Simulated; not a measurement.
# O2GdRb, PBE with spin-orbit coupling: a self-consistent calculation at fixed positions

Program: an electronic-structure code (development build), plane waves with its own PAW datasets. The cell is a known structure type with other elements put in, at an estimated volume. It was generated, and needn't be a real material.

## Input

Lengths are in Å, energies in eV and positions fractional. Keys for the starting density, mixing and convergence are left out.

```yaml
crystal:
  lattice:
    - [3.541681, 0.0, 0.0]
    - [-1.77084, 3.067188, 0.0]
    - [-1.77084, 1.022396, 6.638516]
  atoms:
    - { symbol: O, position: [0.223, 0.777, 0.669] }
    - { symbol: O, position: [0.777, 0.223, 0.331] }
    - { symbol: Gd, position: [0.5, 0.5, 0.5], spin: 7, spin_axis: [-0.25493, 0.14719, 0.95569] }
    - { symbol: Rb, position: [0.0, 0.0, 0.0] }
kpoints:
  mp_grid: { grid: [6, 6, 3], shift: [0.0, 0.0, 0.0] }
magnetization:
  noncollinear: true
  spin_orbit: true
scf:
  occupations: { method: fermi_dirac }
hamiltonian:
  pseudopotentials: { kind: paw_fr }
  xc: pbe
basis:
  ecutwfc: 420
```

## Result

- Free energy: -13750.5859 eV per cell, -3437.6465 eV per atom (its zero depends on the PAW datasets)
- Energy extrapolated to zero smearing: -13750.5859 eV per cell
- Valence electrons: 39
- k-points at the start of the run: 56
- Spin: spinor wavefunctions
- Total spin moment of the cell: about (-1.8, 1.0, 6.6) μB

Electrons near each atom are the smooth valence density's integral over a sphere (radii in Å: O 0.95, Gd 1.40, Rb 1.40). The spheres may overlap, only waves up to 11 Å⁻¹ are summed, and the values aren't ionic charges. The spin moments are the program's own, under a smooth weight round each atom that overlaps its neighbours', so an atom can show some of a neighbour's spin and they needn't add up to the total.

| Atom | Electrons | Spin moment (x, y, z), μB |
|---|---|---|
| O 1 | 5.66 | -0.04, 0.02, 0.14 |
| O 2 | 5.66 | -0.04, 0.02, 0.14 |
| Gd 3 | 15.87 | -1.68, 0.97, 6.30 |
| Rb 4 | 7.50 | 0.00, 0.00, 0.00 |

Long-wave Fourier components of the smooth valence density, as its integral over the cell times exp(-iG·r), in electrons:

| h k l | d, Å | Re | Im |
|---|---|---|---|
| 0 0 1 | 6.638 | -14.0 | 0.00 |
| 0 0 2 | 3.319 | 10.8 | 0.00 |
| 0 1 0 | 3.031 | -4.71 | 0.00 |
| 1 0 0 | 3.031 | -4.71 | 0.00 |
| 1 -1 -1 | 3.031 | -4.71 | 0.00 |
| 0 1 1 | 2.931 | 5.76 | 0.00 |
| 1 0 -1 | 2.931 | 5.76 | 0.00 |
| 1 -1 0 | 2.931 | 5.76 | 0.00 |
| 0 1 -1 | 2.611 | 19.1 | 0.00 |
| 1 0 1 | 2.611 | 19.1 | 0.00 |
| 1 -1 -2 | 2.611 | 19.1 | 0.00 |
| 0 1 2 | 2.430 | 0.18 | 0.00 |
| 1 0 -2 | 2.430 | 0.18 | 0.00 |
| 1 -1 1 | 2.430 | 0.18 | 0.00 |

This state isn't known to be the ground state.
